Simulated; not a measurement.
# Bi4Cm4, a composed functional: a self-consistent calculation at fixed positions

Program: an electronic-structure code (development build), plane waves with its own PAW datasets. The cell is strained, with displaced atoms. It was generated, and needn't be a real material.

## Input

Lengths are in Å, energies in eV and positions fractional. Keys for the starting density, mixing and convergence are left out.

```yaml
crystal:
  lattice:
    - [-3.210081, 3.189145, 6.249192]
    - [3.287257, -3.269103, 6.327759]
    - [3.026335, 3.00679, -0.000696]
  atoms:
    - { symbol: Bi, position: [0.992175, 0.032763, 0.031057] }
    - { symbol: Bi, position: [0.994146, 0.512856, 0.44126] }
    - { symbol: Bi, position: [0.480518, 0.022288, 0.468484] }
    - { symbol: Bi, position: [0.454034, 0.500059, 0.066043] }
    - { symbol: Cm, position: [0.238947, 0.25725, 0.063735] }
    - { symbol: Cm, position: [0.209432, 0.748962, 0.494273] }
    - { symbol: Cm, position: [0.736614, 0.269333, 0.458139] }
    - { symbol: Cm, position: [0.738622, 0.803108, 0.967878] }
kpoints:
  mp_grid: { grid: [3, 3, 4], shift: [0.0, 0.5, 0.0] }
magnetization:
  spin_polarized: false
scf:
  occupations: { method: fermi_dirac, width: 0.0171 }
  lower_state_search: standard
hamiltonian:
  pseudopotentials: { kind: paw }
  xc: { exchange: r2scan, correlation: pbe }
basis:
  ecutwfc: 500
```

## Result

- Free energy: -114409.0793 eV per cell, -14301.1349 eV per atom (its zero depends on the PAW datasets)
- Energy extrapolated to zero smearing: -114409.0754 eV per cell
- Valence electrons: 132
- k-points at the start of the run: 19
- Spin: not polarised

Electrons near each atom are the smooth valence density's integral over a sphere (radii in Å: Bi 1.40, Cm 1.40). The spheres may overlap, only waves up to 11 Å⁻¹ are summed, and the values aren't ionic charges.

| Atom | Electrons |
|---|---|
| Bi 1 | 13.18 |
| Bi 2 | 13.17 |
| Bi 3 | 13.17 |
| Bi 4 | 13.14 |
| Cm 5 | 15.63 |
| Cm 6 | 15.52 |
| Cm 7 | 15.51 |
| Cm 8 | 15.46 |

Long-wave Fourier components of the smooth valence density, as its integral over the cell times exp(-iG·r), in electrons:

| h k l | d, Å | Re | Im |
|---|---|---|---|
| 0 1 0 | 7.466 | 2.10 | -4.30 |
| 1 0 0 | 7.343 | 3.25 | -3.87 |
| 1 1 0 | 6.288 | -0.69 | 9.40 |
| 1 -1 0 | 4.580 | -0.85 | 2.60 |
| 0 0 1 | 4.266 | -1.01 | -18.7 |
| 1 2 0 | 3.837 | -11.7 | -4.29 |
| 2 1 0 | 3.787 | 3.45 | -3.67 |
| 0 2 0 | 3.733 | -5.99 | 2.75 |
| 0 1 1 | 3.712 | -4.97 | 3.26 |
| 1 0 -1 | 3.697 | 4.71 | -0.45 |
| 0 1 -1 | 3.696 | 14.4 | -6.80 |
| 1 0 1 | 3.680 | -5.99 | -0.58 |
| 2 0 0 | 3.672 | -7.41 | -1.48 |
| 1 1 -1 | 3.531 | -7.49 | 1.87 |

This state isn't known to be the ground state.
